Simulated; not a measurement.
# TmCu6Sn6, PBE: a self-consistent calculation at fixed positions

Program: an electronic-structure code (development build), plane waves with its own PAW datasets. The cell is a known structure type with other elements put in, then strained and with its atoms displaced. It was generated, and needn't be a real material.

## Input

Lengths are in Å, energies in eV and positions fractional. Keys for the starting density, mixing and convergence are left out.

```yaml
crystal:
  lattice:
    - [2.801291, 4.851728, -0.000615]
    - [-2.798426, 4.850074, -0.001117]
    - [0.000785, -0.001563, 8.766323]
  atoms:
    - { symbol: Tm, position: [0.977472, 0.978568, 0.003319] }
    - { symbol: Cu, position: [0.506064, 0.492592, 0.258155] }
    - { symbol: Cu, position: [0.504042, 0.988308, 0.248193] }
    - { symbol: Cu, position: [0.009456, 0.476363, 0.245564] }
    - { symbol: Cu, position: [0.013926, 0.490331, 0.738749] }
    - { symbol: Cu, position: [0.505367, 0.974946, 0.750955] }
    - { symbol: Cu, position: [0.498785, 0.487759, 0.757054] }
    - { symbol: Sn, position: [0.35426, 0.316515, 0.502292] }
    - { symbol: Sn, position: [0.653999, 0.667609, 0.509324] }
    - { symbol: Sn, position: [0.321756, 0.347332, 0.005038] }
    - { symbol: Sn, position: [0.668265, 0.663253, 0.990489] }
    - { symbol: Sn, position: [0.014443, 0.981357, 0.352044] }
    - { symbol: Sn, position: [0.001079, 0.013639, 0.658093] }
kpoints:
  mp_grid: { grid: [4, 4, 2], shift: [0.0, 0.0, 0.0] }
magnetization:
  spin_polarized: false
scf:
  occupations: { method: fermi_dirac }
  lower_state_search: "off"
hamiltonian:
  pseudopotentials: { kind: paw }
  xc: pbe
basis:
  ecutwfc: 420
```

## Result

- Free energy: -88808.2088 eV per cell, -6831.4007 eV per atom (its zero depends on the PAW datasets)
- Energy extrapolated to zero smearing: -88807.9917 eV per cell
- Valence electrons: 221
- k-points at the start of the run: 20
- Spin: not polarised

Electrons near each atom are the smooth valence density's integral over a sphere (radii in Å: Tm 1.40, Cu 1.40, Sn 1.40). The spheres may overlap, only waves up to 11 Å⁻¹ are summed, and the values aren't ionic charges.

| Atom | Electrons |
|---|---|
| Tm 1 | 20.95 |
| Cu 2 | 18.54 |
| Cu 3 | 18.52 |
| Cu 4 | 18.51 |
| Cu 5 | 18.57 |
| Cu 6 | 18.61 |
| Cu 7 | 18.61 |
| Sn 8 | 12.33 |
| Sn 9 | 12.34 |
| Sn 10 | 12.40 |
| Sn 11 | 12.40 |
| Sn 12 | 12.31 |
| Sn 13 | 12.32 |

Long-wave Fourier components of the smooth valence density, as its integral over the cell times exp(-iG·r), in electrons:

| h k l | d, Å | Re | Im |
|---|---|---|---|
| 0 0 1 | 8.766 | 6.35 | 1.29 |
| 1 0 0 | 4.851 | -16.0 | 0.72 |
| 1 1 0 | 4.851 | -14.0 | 1.98 |
| 0 1 0 | 4.849 | -14.8 | 1.14 |
| 0 0 2 | 4.383 | -45.8 | -1.54 |
| 1 1 -1 | 4.245 | 5.19 | 6.13 |
| 1 0 -1 | 4.245 | 9.01 | 3.31 |
| 1 0 1 | 4.245 | 7.45 | 2.01 |
| 1 1 1 | 4.244 | 6.09 | 5.18 |
| 0 1 -1 | 4.244 | 7.44 | 3.85 |
| 0 1 1 | 4.242 | 3.95 | 2.40 |
| 1 1 -2 | 3.253 | 23.6 | 0.73 |
| 1 0 -2 | 3.252 | 22.5 | 8.94 |
| 1 0 2 | 3.252 | 22.0 | -2.19 |

This state isn't known to be the ground state.
